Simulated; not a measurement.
# FeCr, PBE: a self-consistent calculation at fixed positions

Program: an electronic-structure code (development build), plane waves with its own PAW datasets. The cell is a known structure type with other elements put in, at an estimated volume. It was generated, and needn't be a real material.

## Input

Lengths are in Å, energies in eV and positions fractional. Keys for the starting density, mixing and convergence are left out.

```yaml
crystal:
  lattice:
    - [2.56990658, 0.0, 0.0]
    - [-1.28495329, 2.22560439, 0.0]
    - [0.0, 0.0, 4.16324866]
  atoms:
    - { symbol: Fe, position: [0.333333333, 0.666666667, 0.25], spin: 2.46, spin_axis: [0.0, 0.0, 1.0] }
    - { symbol: Cr, position: [0.666666667, 0.333333333, 0.75], spin: 1.85, spin_axis: [0.86603, 0.0, -0.5] }
kpoints:
  mp_grid: { grid: [8, 8, 4], shift: [0.0, 0.0, 0.5] }
magnetization:
  noncollinear: true
  spin_orbit: false
scf:
  occupations: { method: gaussian, width: 0.0891 }
hamiltonian:
  pseudopotentials: { kind: paw }
  xc: pbe
basis:
  ecutwfc: 420
```

## Result

The moments were held by a constraint that the input above leaves out: spin_locking {"lock_directions": true}.

- Free energy: -7857.7865 eV per cell, -3928.8933 eV per atom (its zero depends on the PAW datasets)
- Energy extrapolated to zero smearing: -7857.7819 eV per cell
- Valence electrons: 30
- k-points at the start of the run: 20
- Spin: spinor wavefunctions
- Total spin moment of the cell: about (0.0, 0.0, 0.0) μB

Electrons near each atom are the smooth valence density's integral over a sphere (radii in Å: Fe 1.40, Cr 1.40). The spheres may overlap, only waves up to 11 Å⁻¹ are summed, and the values aren't ionic charges. The spin moments are the program's own, under a smooth weight round each atom that overlaps its neighbours', so an atom can show some of a neighbour's spin and they needn't add up to the total.

| Atom | Electrons | Spin moment (x, y, z), μB |
|---|---|---|
| Fe 1 | 16.04 | 0.00, 0.00, 0.01 |
| Cr 2 | 13.78 | 0.00, 0.00, 0.00 |

Long-wave Fourier components of the smooth valence density, as its integral over the cell times exp(-iG·r), in electrons:

| h k l | d, Å | Re | Im |
|---|---|---|---|
| 0 0 1 | 4.163 | 0.00 | -2.10 |
| 0 1 0 | 2.226 | -8.26 | 1.67 |
| 1 0 0 | 2.226 | -8.26 | -1.67 |
| 1 -1 0 | 2.226 | -8.26 | 1.67 |
| 0 0 2 | 2.082 | -15.5 | 0.00 |
| 0 1 1 | 1.963 | 12.6 | 0.89 |
| 0 1 -1 | 1.963 | -12.6 | -0.89 |
| 1 0 1 | 1.963 | -12.6 | 0.89 |
| 1 0 -1 | 1.963 | 12.6 | -0.89 |
| 1 -1 1 | 1.963 | 12.6 | 0.89 |
| 1 -1 -1 | 1.963 | -12.6 | -0.89 |
| 0 1 2 | 1.520 | 5.30 | -1.25 |
| 0 1 -2 | 1.520 | 5.30 | -1.25 |
| 1 0 2 | 1.520 | 5.30 | 1.25 |
